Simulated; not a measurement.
# Sb2Na2Ti2O, PBE with spin-orbit coupling: a self-consistent calculation at fixed positions

Program: an electronic-structure code (development build), plane waves with its own PAW datasets. The cell is strained, with displaced atoms. It was generated, and needn't be a real material.

## Input

Lengths are in Å, energies in eV and positions fractional. Keys for the starting density, mixing and convergence are left out.

```yaml
crystal:
  lattice:
    - [0.003485, 4.121838, 0.030871]
    - [4.228343, 0.003485, -0.048024]
    - [2.211658, 2.001114, -8.330998]
  atoms:
    - { symbol: Sb, position: [0.071949, 0.100818, 0.75402] }
    - { symbol: Sb, position: [0.881458, 0.860151, 0.230773] }
    - { symbol: Na, position: [0.285675, 0.365536, 0.337722] }
    - { symbol: Na, position: [0.724119, 0.703172, 0.639673] }
    - { symbol: Ti, position: [0.505493, 0.983636, 0.021676], spin: 1, spin_axis: [0.24994, 0.22615, -0.94148] }
    - { symbol: Ti, position: [0.001148, 0.476731, 0.010454], spin: 1, spin_axis: [0.24994, 0.22615, -0.94148] }
    - { symbol: O, position: [0.51542, 0.49559, 0.014114] }
kpoints:
  mp_grid: { grid: [5, 5, 2], shift: [0.5, 0.0, 0.0] }
magnetization:
  noncollinear: true
  spin_orbit: true
scf:
  occupations: { method: fermi_dirac }
hamiltonian:
  pseudopotentials: { kind: paw_fr }
  xc: pbe
basis:
  ecutwfc: 420
```

## Result

- Free energy: -21517.9398 eV per cell, -3073.9914 eV per atom (its zero depends on the PAW datasets)
- Energy extrapolated to zero smearing: -21517.8735 eV per cell
- Valence electrons: 78
- k-points at the start of the run: 50
- Spin: spinor wavefunctions
- Total spin moment of the cell: about (0.0, 0.0, 0.0) μB

Electrons near each atom are the smooth valence density's integral over a sphere (radii in Å: Sb 1.40, Na 1.40, Ti 1.40, O 0.95). The spheres may overlap, only waves up to 11 Å⁻¹ are summed, and the values aren't ionic charges. The spin moments are the program's own, under a smooth weight round each atom that overlaps its neighbours', so an atom can show some of a neighbour's spin and they needn't add up to the total.

| Atom | Electrons | Spin moment (x, y, z), μB |
|---|---|---|
| Sb 1 | 13.22 | 0.00, 0.00, 0.00 |
| Sb 2 | 13.41 | 0.00, 0.00, 0.00 |
| Na 3 | 8.35 | 0.00, 0.00, 0.00 |
| Na 4 | 8.33 | 0.00, 0.00, 0.00 |
| Ti 5 | 11.07 | 0.00, 0.00, 0.00 |
| Ti 6 | 11.09 | 0.00, 0.01, -0.02 |
| O 7 | 5.71 | 0.00, 0.00, 0.00 |

Long-wave Fourier components of the smooth valence density, as its integral over the cell times exp(-iG·r), in electrons:

| h k l | d, Å | Re | Im |
|---|---|---|---|
| 0 0 1 | 8.320 | 20.0 | -3.33 |
| 0 0 2 | 4.160 | -4.22 | -7.31 |
| 0 1 1 | 4.120 | 4.93 | 2.98 |
| 0 1 0 | 4.075 | 3.91 | 3.02 |
| 1 0 0 | 4.015 | 10.1 | 3.50 |
| 1 0 1 | 3.987 | -1.58 | 4.01 |
| 0 1 2 | 3.400 | -3.04 | -4.46 |
| 1 0 -1 | 3.332 | -1.80 | -2.48 |
| 0 1 -1 | 3.326 | -3.68 | -5.12 |
| 1 0 2 | 3.285 | -4.31 | 0.70 |
| 1 1 1 | 2.954 | 19.2 | 2.47 |
| 1 -1 0 | 2.948 | 19.8 | 4.26 |
| 1 -1 -1 | 2.803 | -16.0 | -0.78 |
| 1 1 2 | 2.788 | -15.2 | 0.34 |

This state isn't known to be the ground state.
